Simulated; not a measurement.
# Li4SH, a composed functional: a self-consistent calculation at fixed positions

Program: an electronic-structure code (development build), plane waves with its own PAW datasets. The system is an isolated atom, molecule or cluster in a periodic box.

## Input

Lengths are in Å, energies in eV and positions fractional. Keys for the starting density, mixing and convergence are left out.

```yaml
crystal:
  lattice:
    - [10.461466, 0.0, 0.0]
    - [0.0, 10.461466, 0.0]
    - [0.0, 0.0, 10.461466]
  atoms:
    - { symbol: Li, position: [0.352867899, 0.359446904, 0.375913754] }
    - { symbol: Li, position: [0.647132101, 0.359446904, 0.375913754] }
    - { symbol: S, position: [0.5, 0.5, 0.5] }
    - { symbol: H, position: [0.5, 0.587803392, 0.405766357] }
    - { symbol: Li, position: [0.352867899, 0.62797523, 0.639489619] }
    - { symbol: Li, position: [0.647132101, 0.62797523, 0.639489619] }
kpoints:
  mp_grid: { grid: [1, 1, 1], shift: [0.0, 0.0, 0.0] }
magnetization:
  spin_polarized: false
scf:
  occupations: { method: fermi_dirac, width: 0.03 }
  lower_state_search: "off"
hamiltonian:
  pseudopotentials: { kind: paw }
  xc: { exchange: r2scan, correlation: pbe }
basis:
  ecutwfc: 500
```

## Result

- Free energy: -1740.2500 eV per cell, -290.0417 eV per atom (its zero depends on the PAW datasets)
- Energy extrapolated to zero smearing: -1740.2292 eV per cell
- Valence electrons: 19
- k-points at the start of the run: 1
- Spin: not polarised

Electrons near each atom are the smooth valence density's integral over a sphere (radii in Å: Li 1.40, S 1.32, H 0.66). The spheres may overlap, only waves up to 11 Å⁻¹ are summed, and the values aren't ionic charges.

| Atom | Electrons |
|---|---|
| Li 1 | 2.32 |
| Li 2 | 2.32 |
| S 3 | 5.55 |
| H 4 | 0.75 |
| Li 5 | 2.31 |
| Li 6 | 2.31 |

Long-wave Fourier components of the smooth valence density, as its integral over the cell times exp(-iG·r), in electrons:

| h k l | d, Å | Re | Im |
|---|---|---|---|
| 0 0 1 | 10.461 | -13.6 | -0.17 |
| 0 1 0 | 10.461 | -13.5 | 0.21 |
| 1 0 0 | 10.461 | -13.3 | 0.00 |
| 0 1 1 | 7.397 | 4.77 | 0.05 |
| 0 1 -1 | 7.397 | 15.8 | 0.07 |
| 1 0 1 | 7.397 | 10.1 | 0.28 |
| 1 0 -1 | 7.397 | 10.1 | -0.28 |
| 1 1 0 | 7.397 | 10.1 | -0.30 |
| 1 -1 0 | 7.397 | 10.1 | 0.30 |
| 1 1 1 | 6.040 | -4.97 | -0.04 |
| 1 1 -1 | 6.040 | -11.3 | 0.25 |
| 1 -1 1 | 6.040 | -11.3 | -0.25 |
| 1 -1 -1 | 6.040 | -4.97 | 0.04 |
| 0 0 2 | 5.231 | 4.11 | 0.84 |

This state isn't known to be the ground state.
